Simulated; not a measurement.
# Lu2Si2Au2, PBE: a self-consistent calculation at fixed positions

Program: an electronic-structure code (development build), plane waves with its own PAW datasets. The cell is strained, with displaced atoms. It was generated, and needn't be a real material.

## Input

Lengths are in Å, energies in eV and positions fractional. Keys for the starting density, mixing and convergence are left out.

```yaml
crystal:
  lattice:
    - [2.090441, 3.658398, 0.149988]
    - [-2.119235, 3.675022, 0.131255]
    - [0.031393, 0.272123, 7.23397]
  atoms:
    - { symbol: Lu, position: [0.899112, 0.076049, 0.010695] }
    - { symbol: Lu, position: [0.011442, 0.948586, 0.52121] }
    - { symbol: Si, position: [0.394303, 0.228212, 0.320186] }
    - { symbol: Si, position: [0.418253, 0.409165, 0.691891] }
    - { symbol: Au, position: [0.691129, 0.607527, 0.200311] }
    - { symbol: Au, position: [0.754398, 0.631465, 0.799692] }
kpoints:
  mp_grid: { grid: [5, 5, 3], shift: [0.0, 0.0, 0.0] }
magnetization:
  spin_polarized: false
scf:
  occupations: { method: fermi_dirac }
  lower_state_search: "off"
hamiltonian:
  pseudopotentials: { kind: paw }
  xc: pbe
basis:
  ecutwfc: 420
```

## Result

- Free energy: -57035.9121 eV per cell, -9505.9853 eV per atom (its zero depends on the PAW datasets)
- Energy extrapolated to zero smearing: -57035.8835 eV per cell
- Valence electrons: 96
- k-points at the start of the run: 38
- Spin: not polarised

Electrons near each atom are the smooth valence density's integral over a sphere (radii in Å: Lu 1.40, Si 1.40, Au 1.40). The spheres may overlap, only waves up to 11 Å⁻¹ are summed, and the values aren't ionic charges.

| Atom | Electrons |
|---|---|
| Lu 1 | 23.23 |
| Lu 2 | 23.23 |
| Si 3 | 3.54 |
| Si 4 | 3.91 |
| Au 5 | 18.18 |
| Au 6 | 18.26 |

Long-wave Fourier components of the smooth valence density, as the integral over the cell of the density times exp(-iG·r), in electrons:

| h k l | d, Å | Re | Im |
|---|---|---|---|
| 0 0 1 | 7.218 | 8.24 | 1.61 |
| 0 1 0 | 3.662 | 13.9 | 13.1 |
| 1 1 0 | 3.659 | 22.6 | -11.4 |
| 1 0 0 | 3.636 | 26.9 | 34.2 |
| 0 0 2 | 3.609 | 12.9 | -7.42 |
| 1 1 1 | 3.368 | -7.91 | -11.7 |
| 1 0 1 | 3.308 | -3.73 | 26.2 |
| 0 1 1 | 3.306 | -9.58 | -6.72 |
| 0 1 -1 | 3.227 | -3.10 | -9.02 |
| 1 0 -1 | 3.189 | -3.63 | 13.9 |
| 1 1 -1 | 3.168 | 0.78 | -5.76 |
| 1 1 2 | 2.673 | 39.2 | 9.42 |
| 1 0 2 | 2.622 | 31.9 | -10.8 |
| 0 1 2 | 2.610 | 40.6 | -17.5 |

This state isn't known to be the ground state.
